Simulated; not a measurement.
# LiO2, PBE: a self-consistent calculation at fixed positions

Program: an electronic-structure code (development build), plane waves with its own PAW datasets. The cell is a known structure type with other elements put in, at an estimated volume. It was generated, and needn't be a real material.

## Input

Lengths are in Å, energies in eV and positions fractional. Keys for the starting density, mixing and convergence are left out.

```yaml
crystal:
  lattice:
    - [0.0, 2.321773, 2.321773]
    - [2.321773, 0.0, 2.321773]
    - [2.321773, 2.321773, 0.0]
  atoms:
    - { symbol: Li, position: [0.0, 0.0, 0.0] }
    - { symbol: O, position: [0.25, 0.25, 0.25] }
    - { symbol: O, position: [0.75, 0.75, 0.75] }
kpoints:
  mp_grid: { grid: [7, 7, 7], shift: [0.0, 0.0, 0.0] }
magnetization:
  spin_polarized: false
scf:
  occupations: { method: fermi_dirac }
  lower_state_search: "off"
hamiltonian:
  pseudopotentials: { kind: paw }
  xc: pbe
basis:
  ecutwfc: 420
```

## Result

- Free energy: -1334.5181 eV per cell, -444.8394 eV per atom (its zero depends on the PAW datasets)
- Energy extrapolated to zero smearing: -1334.4815 eV per cell
- Valence electrons: 15
- k-points at the start of the run: 20
- Spin: not polarised

Electrons near each atom are the smooth valence density's integral over a sphere (radii in Å: Li 1.40, O 0.95). The spheres may overlap, only waves up to 11 Å⁻¹ are summed, and the values aren't ionic charges.

| Atom | Electrons |
|---|---|
| Li 1 | 4.19 |
| O 2 | 5.28 |
| O 3 | 5.28 |

Long-wave Fourier components of the smooth valence density, as its integral over the cell times exp(-iG·r), in electrons:

| h k l | d, Å | Re | Im |
|---|---|---|---|
| 0 0 1 | 2.681 | 1.77 | 0.00 |
| 0 1 0 | 2.681 | 1.77 | 0.00 |
| 1 0 0 | 2.681 | 1.77 | 0.00 |
| 1 1 1 | 2.681 | 1.77 | 0.00 |
| 0 1 1 | 2.322 | -5.28 | 0.00 |
| 1 0 1 | 2.322 | -5.28 | 0.00 |
| 1 1 0 | 2.322 | -5.28 | 0.00 |
| 0 1 -1 | 1.642 | 5.51 | 0.00 |
| 1 0 -1 | 1.642 | 5.51 | 0.00 |
| 1 1 2 | 1.642 | 5.51 | 0.00 |
| 1 -1 0 | 1.642 | 5.51 | 0.00 |
| 1 2 1 | 1.642 | 5.51 | 0.00 |
| 2 1 1 | 1.642 | 5.51 | 0.00 |
| 0 1 2 | 1.400 | 1.14 | 0.00 |

This state isn't known to be the ground state.
